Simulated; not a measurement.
# Ni2Se2Tl, LDA +U with spin-orbit coupling: a self-consistent calculation at fixed positions

Program: an electronic-structure code (development build), plane waves with its own PAW datasets. The cell matches entry 1538748 of the Crystallography Open Database, at 1.048 times its volume per atom.

## Input

Lengths are in Å, energies in eV and positions fractional. Keys for the starting density, mixing and convergence are left out.

```yaml
crystal:
  lattice:
    - [0.0, 3.927029, 0.0]
    - [3.927029, 0.0, 0.0]
    - [1.963515, 1.963515, -6.810846]
  atoms:
    - { symbol: Ni, position: [0.75, 0.25, 0.5], spin: 2, spin_axis: [-0.59165, 0.37478, -0.71378] }
    - { symbol: Ni, position: [0.25, 0.75, 0.5], spin: 2, spin_axis: [-0.59165, 0.37478, -0.71378] }
    - { symbol: Se, position: [0.36, 0.36, 0.28] }
    - { symbol: Se, position: [0.64, 0.64, 0.72] }
    - { symbol: Tl, position: [0.0, 0.0, 0.0] }
kpoints:
  mp_grid: { grid: [5, 5, 3], shift: [0.5, 0.5, 0.0] }
magnetization:
  noncollinear: true
  spin_orbit: true
scf:
  occupations: { method: fermi_dirac }
hamiltonian:
  pseudopotentials: { kind: paw_fr }
  xc: lda
  hubbard:
    projectors: all-electron-ortho-atomic
    sites: [{ species: Ni, l: d, u_eff: 5.48 }]
basis:
  ecutwfc: 420
```

## Result

- Free energy: -33491.5256 eV per cell, -6698.3051 eV per atom (its zero depends on the PAW datasets)
- Energy extrapolated to zero smearing: -33491.4881 eV per cell
- Valence electrons: 81
- k-points at the start of the run: 38
- Spin: spinor wavefunctions
- Total spin moment of the cell: about (0.0, 1.4, -0.1) μB

Electrons near each atom are the smooth valence density's integral over a sphere (radii in Å: Ni 1.38, Se 1.40, Tl 1.40). The spheres may overlap, only waves up to 11 Å⁻¹ are summed, and the values aren't ionic charges. The spin moments are the program's own, under a smooth weight round each atom that overlaps its neighbours', so an atom can show some of a neighbour's spin and they needn't add up to the total.

| Atom | Electrons | Spin moment (x, y, z), μB |
|---|---|---|
| Ni 1 | 17.53 | 0.02, 0.61, -0.04 |
| Ni 2 | 17.53 | 0.02, 0.61, -0.04 |
| Se 3 | 15.07 | 0.00, 0.04, 0.00 |
| Se 4 | 15.07 | 0.00, 0.04, 0.00 |
| Tl 5 | 11.14 | 0.00, 0.00, 0.00 |

Eigenvalues of the Hubbard occupation matrices (spin and orbital together):

- Ni 1 3d: 0.08 0.93 0.95 0.96 0.97 0.97 0.98 0.98 0.98 0.98
- Ni 2 3d: 0.08 0.93 0.95 0.96 0.97 0.97 0.98 0.98 0.98 0.98

Long-wave Fourier components of the smooth valence density, as the integral over the cell of the density times exp(-iG·r), in electrons:

| h k l | d, Å | Re | Im |
|---|---|---|---|
| 0 0 1 | 6.811 | -28.1 | 0.00 |
| 0 1 1 | 3.773 | -7.28 | 0.00 |
| 1 0 1 | 3.773 | -7.29 | 0.00 |
| 0 1 0 | 3.773 | -7.28 | 0.00 |
| 1 0 0 | 3.773 | -7.29 | 0.00 |
| 0 0 2 | 3.405 | 14.7 | 0.00 |
| 0 1 2 | 2.970 | 25.7 | 0.00 |
| 1 0 2 | 2.970 | 25.7 | 0.00 |
| 0 1 -1 | 2.970 | 25.7 | 0.00 |
| 1 0 -1 | 2.970 | 25.7 | 0.00 |
| 1 -1 0 | 2.777 | 0.76 | 0.00 |
| 1 1 1 | 2.777 | 0.76 | 0.00 |
| 1 1 2 | 2.571 | 27.2 | 0.00 |
| 1 -1 1 | 2.571 | 27.2 | 0.00 |

This state isn't known to be the ground state.
